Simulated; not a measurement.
# Sb4Co2, a composed functional: a self-consistent calculation at fixed positions

Program: an electronic-structure code (development build), plane waves with its own PAW datasets. The cell is a known structure type with other elements put in, then strained and with its atoms displaced. It was generated, and needn't be a real material.

## Input

Lengths are in Å, energies in eV and positions fractional. Keys for the starting density, mixing and convergence are left out.

```yaml
crystal:
  lattice:
    - [6.080579, 0.028764, 0.068726]
    - [0.032222, 6.544131, -0.026908]
    - [0.037697, -0.013175, 3.047111]
  atoms:
    - { symbol: Sb, position: [0.104355, 0.600717, 0.958511] }
    - { symbol: Sb, position: [0.799479, 0.368606, 0.919524] }
    - { symbol: Sb, position: [0.750844, 0.85037, 0.535885] }
    - { symbol: Sb, position: [0.306258, 0.193289, 0.459685] }
    - { symbol: Co, position: [0.00058, 0.013358, 0.028747] }
    - { symbol: Co, position: [0.510569, 0.491739, 0.449855] }
kpoints:
  mp_grid: { grid: [3, 3, 6], shift: [0.5, 0.0, 0.0] }
magnetization:
  spin_polarized: false
scf:
  occupations: { method: fermi_dirac }
  lower_state_search: "off"
hamiltonian:
  pseudopotentials: { kind: paw }
  xc: { exchange: r2scan, correlation: pbe }
basis:
  ecutwfc: 500
```

## Result

- Free energy: -36253.3341 eV per cell, -6042.2224 eV per atom (its zero depends on the PAW datasets)
- Energy extrapolated to zero smearing: -36253.2699 eV per cell
- Valence electrons: 94
- k-points at the start of the run: 28
- Spin: not polarised

Electrons near each atom are the smooth valence density's integral over a sphere (radii in Å: Sb 1.40, Co 1.39). The spheres may overlap, only waves up to 11 Å⁻¹ are summed, and the values aren't ionic charges.

| Atom | Electrons |
|---|---|
| Sb 1 | 13.35 |
| Sb 2 | 13.50 |
| Sb 3 | 13.26 |
| Sb 4 | 13.23 |
| Co 5 | 16.92 |
| Co 6 | 16.90 |

Long-wave Fourier components of the smooth valence density, as the integral over the cell of the density times exp(-iG·r), in electrons:

| h k l | d, Å | Re | Im |
|---|---|---|---|
| 0 1 0 | 6.544 | -7.13 | -5.73 |
| 1 0 0 | 6.079 | 9.73 | 6.19 |
| 1 1 0 | 4.476 | 11.3 | 6.28 |
| 1 -1 0 | 4.432 | 25.4 | -5.87 |
| 0 2 0 | 3.272 | 18.2 | 2.50 |
| 0 0 1 | 3.046 | -0.49 | 0.17 |
| 2 0 0 | 3.039 | 4.67 | 0.74 |
| 1 2 0 | 2.893 | -22.6 | -3.28 |
| 1 -2 0 | 2.869 | 30.5 | 7.44 |
| 0 1 -1 | 2.771 | 6.62 | 2.55 |
| 2 1 0 | 2.767 | 9.04 | 10.5 |
| 0 1 1 | 2.753 | 2.33 | -2.46 |
| 1 0 1 | 2.750 | 28.6 | 5.82 |
| 2 -1 0 | 2.746 | -17.2 | 3.02 |

This state isn't known to be the ground state. Spin polarisation was switched off, and a magnetic state may lie much lower.
